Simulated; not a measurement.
# Fe2AlB2, a composed functional: a self-consistent calculation at fixed positions

Program: an electronic-structure code (development build), plane waves with its own PAW datasets. The cell is strained, with displaced atoms. It was generated, and needn't be a real material.

## Input

Lengths are in Å, energies in eV and positions fractional. Keys for the starting density, mixing and convergence are left out.

```yaml
crystal:
  lattice:
    - [2.938922, 0.012727, -0.007163]
    - [1.445504, -5.50242, -0.086613]
    - [0.007003, -0.043124, -2.790934]
  atoms:
    - { symbol: Fe, position: [0.136499, 0.707859, 0.007852] }
    - { symbol: Fe, position: [0.841888, 0.302873, 0.996553] }
    - { symbol: Al, position: [0.489847, 0.001786, 0.482102] }
    - { symbol: B, position: [0.714637, 0.585014, 0.511097] }
    - { symbol: B, position: [0.29634, 0.416282, 0.499685] }
kpoints:
  mp_grid: { grid: [6, 3, 6], shift: [0.5, 0.5, 0.5] }
magnetization:
  spin_polarized: false
scf:
  occupations: { method: gaussian, width: 0.0212 }
  lower_state_search: "off"
hamiltonian:
  pseudopotentials: { kind: paw }
  xc: { exchange: r2scan, correlation: pbesol }
basis:
  ecutwfc: 500
```

## Result

- Free energy: -9836.9013 eV per cell, -1967.3803 eV per atom (its zero depends on the PAW datasets)
- Energy extrapolated to zero smearing: -9836.9007 eV per cell
- Valence electrons: 41
- k-points at the start of the run: 54
- Spin: not polarised

Electrons near each atom are the smooth valence density's integral over a sphere (radii in Å: Fe 1.40, Al 1.40, B 1.15). The spheres may overlap, only waves up to 11 Å⁻¹ are summed, and the values aren't ionic charges.

| Atom | Electrons |
|---|---|
| Fe 1 | 16.56 |
| Fe 2 | 16.63 |
| Al 3 | 2.55 |
| B 4 | 3.55 |
| B 5 | 3.54 |

Long-wave Fourier components of the smooth valence density, as its integral over the cell times exp(-iG·r), in electrons:

| h k l | d, Å | Re | Im |
|---|---|---|---|
| 0 1 0 | 5.507 | -10.7 | 0.28 |
| 1 0 0 | 2.846 | 12.3 | 0.92 |
| 1 1 0 | 2.833 | 12.0 | 0.46 |
| 0 0 1 | 2.790 | 19.3 | -0.27 |
| 0 2 0 | 2.753 | -16.5 | 1.22 |
| 0 1 1 | 2.520 | -3.73 | 0.16 |
| 0 1 -1 | 2.459 | -5.03 | 0.21 |
| 1 -1 0 | 2.304 | -16.7 | -1.88 |
| 1 2 0 | 2.284 | -16.8 | -0.07 |
| 1 1 1 | 2.001 | 10.5 | 0.16 |
| 1 0 -1 | 1.995 | 10.7 | 0.86 |
| 0 2 1 | 1.990 | -14.4 | 1.18 |
| 1 0 1 | 1.989 | 9.61 | 0.47 |
| 1 1 -1 | 1.975 | 9.30 | 0.45 |

This state isn't known to be the ground state.
